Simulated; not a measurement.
# Mg8Eu4, PBE: a self-consistent calculation at fixed positions

Program: an electronic-structure code (development build), plane waves with its own PAW datasets. The cell is a crystal's, with a point defect. It was generated, and needn't be a real material.

## Input

Lengths are in Å, energies in eV and positions fractional. Keys for the starting density, mixing and convergence are left out.

```yaml
crystal:
  lattice:
    - [3.098231, 5.467342, 0.035897]
    - [-3.304229, 5.586275, 0.001074]
    - [0.056272, 0.034493, 10.056522]
  atoms:
    - { symbol: Mg, position: [0.7642, 0.838088, 0.248031] }
    - { symbol: Mg, position: [0.21013, 0.677144, 0.73528] }
    - { symbol: Mg, position: [0.37758, 0.814004, 0.247743] }
    - { symbol: Mg, position: [0.173265, 0.149184, 0.775954] }
    - { symbol: Mg, position: [0.798723, 0.333282, 0.249726] }
    - { symbol: Mg, position: [0.662748, 0.130127, 0.741882] }
    - { symbol: Mg, position: [0.34356, 0.352282, 0.046038] }
    - { symbol: Eu, position: [0.687098, 0.658873, 0.55136] }
    - { symbol: Eu, position: [0.358312, 0.300748, 0.446407] }
    - { symbol: Eu, position: [0.687154, 0.593282, 0.922513] }
    - { symbol: Eu, position: [0.042715, 0.042974, 0.996709] }
    - { symbol: Mg, position: [0.966623, 0.994879, 0.519276] }
kpoints:
  mp_grid: { grid: [4, 3, 2], shift: [0.0, 0.5, 0.0] }
magnetization:
  spin_polarized: false
scf:
  occupations: { method: fermi_dirac }
  lower_state_search: "off"
hamiltonian:
  pseudopotentials: { kind: paw }
  xc: pbe
basis:
  ecutwfc: 420
```

## Result

- Free energy: -50427.8657 eV per cell, -4202.3221 eV per atom (its zero depends on the PAW datasets)
- Energy extrapolated to zero smearing: -50426.0494 eV per cell
- Valence electrons: 148
- k-points at the start of the run: 14
- Spin: not polarised

Electrons near each atom are the smooth valence density's integral over a sphere (radii in Å: Mg 1.40, Eu 1.40). The spheres may overlap, only waves up to 11 Å⁻¹ are summed, and the values aren't ionic charges.

| Atom | Electrons |
|---|---|
| Mg 1 | 8.89 |
| Mg 2 | 8.89 |
| Mg 3 | 8.92 |
| Mg 4 | 9.03 |
| Mg 5 | 8.88 |
| Mg 6 | 8.90 |
| Mg 7 | 8.72 |
| Eu 8 | 14.69 |
| Eu 9 | 14.67 |
| Eu 10 | 14.72 |
| Eu 11 | 14.88 |
| Mg 12 | 8.88 |

Long-wave Fourier components of the smooth valence density, as its integral over the cell times exp(-iG·r), in electrons:

| h k l | d, Å | Re | Im |
|---|---|---|---|
| 0 0 1 | 10.056 | 0.01 | 5.85 |
| 0 1 0 | 5.629 | 4.50 | -2.00 |
| 1 1 0 | 5.524 | 6.76 | -13.4 |
| 1 0 0 | 5.450 | -3.50 | 7.91 |
| 0 0 2 | 5.028 | 6.76 | 5.05 |
| 0 1 -1 | 4.925 | 1.21 | -4.16 |
| 0 1 1 | 4.899 | 1.42 | -3.78 |
| 1 1 1 | 4.856 | 10.7 | -11.1 |
| 1 1 -1 | 4.827 | 10.6 | -18.9 |
| 1 0 1 | 4.818 | 12.7 | 1.73 |
| 1 0 -1 | 4.765 | 4.62 | -9.74 |
| 0 1 -2 | 3.761 | -15.2 | -3.85 |
| 0 1 2 | 3.738 | -0.83 | -11.4 |
| 1 1 2 | 3.732 | 3.57 | -5.66 |

This state isn't known to be the ground state.
